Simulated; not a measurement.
# Lu2Si2Al, a composed functional: a self-consistent calculation at fixed positions

Program: an electronic-structure code (development build), plane waves with its own PAW datasets. The cell matches entry 1526754 of the Crystallography Open Database, at 1.031 times its volume per atom.

## Input

Lengths are in Å, energies in eV and positions fractional. Keys for the starting density, mixing and convergence are left out.

```yaml
crystal:
  lattice:
    - [0.0, 0.0, 4.041979]
    - [4.2511, -2.859996, 2.02099]
    - [4.2511, 2.859996, -2.02099]
  atoms:
    - { symbol: Lu, position: [0.5, 0.71113, 0.71113] }
    - { symbol: Lu, position: [0.5, 0.28887, 0.28887] }
    - { symbol: Si, position: [0.7893, 0.7107, 0.2893] }
    - { symbol: Si, position: [0.2107, 0.2893, 0.7107] }
    - { symbol: Al, position: [0.0, 0.0, 0.0] }
kpoints:
  mp_grid: { grid: [5, 4, 4], shift: [0.5, 0.5, 0.5] }
magnetization:
  spin_polarized: false
scf:
  occupations: { method: methfessel_paxton, width: 0.0213 }
  lower_state_search: "off"
hamiltonian:
  pseudopotentials: { kind: paw }
  xc: { exchange: b88, correlation: lda }
basis:
  ecutwfc: 420
```

## Result

- Free energy: -31561.2571 eV per cell, -6312.2514 eV per atom (its zero depends on the PAW datasets)
- Energy extrapolated to zero smearing: -31561.2569 eV per cell
- Valence electrons: 61
- k-points at the start of the run: 26
- Spin: not polarised

Electrons near each atom are the smooth valence density's integral over a sphere (radii in Å: Lu 1.40, Si 1.40, Al 1.40). The spheres may overlap, only waves up to 11 Å⁻¹ are summed, and the values aren't ionic charges.

| Atom | Electrons |
|---|---|
| Lu 1 | 22.93 |
| Lu 2 | 22.93 |
| Si 3 | 3.56 |
| Si 4 | 3.56 |
| Al 5 | 2.16 |

Long-wave Fourier components of the smooth valence density, as its integral over the cell times exp(-iG·r), in electrons:

| h k l | d, Å | Re | Im |
|---|---|---|---|
| 0 0 1 | 4.746 | -9.79 | 0.00 |
| 0 1 0 | 4.746 | -9.79 | 0.00 |
| 0 1 1 | 4.251 | -30.1 | 0.00 |
| 1 0 -1 | 3.651 | 6.66 | 0.00 |
| 1 1 0 | 3.651 | 6.66 | 0.00 |
| 1 0 0 | 3.301 | -34.7 | 0.00 |
| 1 1 -1 | 3.301 | -34.8 | 0.00 |
| 0 1 -1 | 2.860 | 32.0 | 0.00 |
| 1 0 -2 | 2.607 | 28.3 | 0.00 |
| 1 2 0 | 2.607 | 28.3 | 0.00 |
| 1 1 1 | 2.607 | 28.3 | 0.00 |
| 1 -1 -1 | 2.607 | 28.3 | 0.00 |
| 0 1 2 | 2.539 | 20.4 | 0.00 |
| 0 2 1 | 2.539 | 20.4 | 0.00 |

This state isn't known to be the ground state.
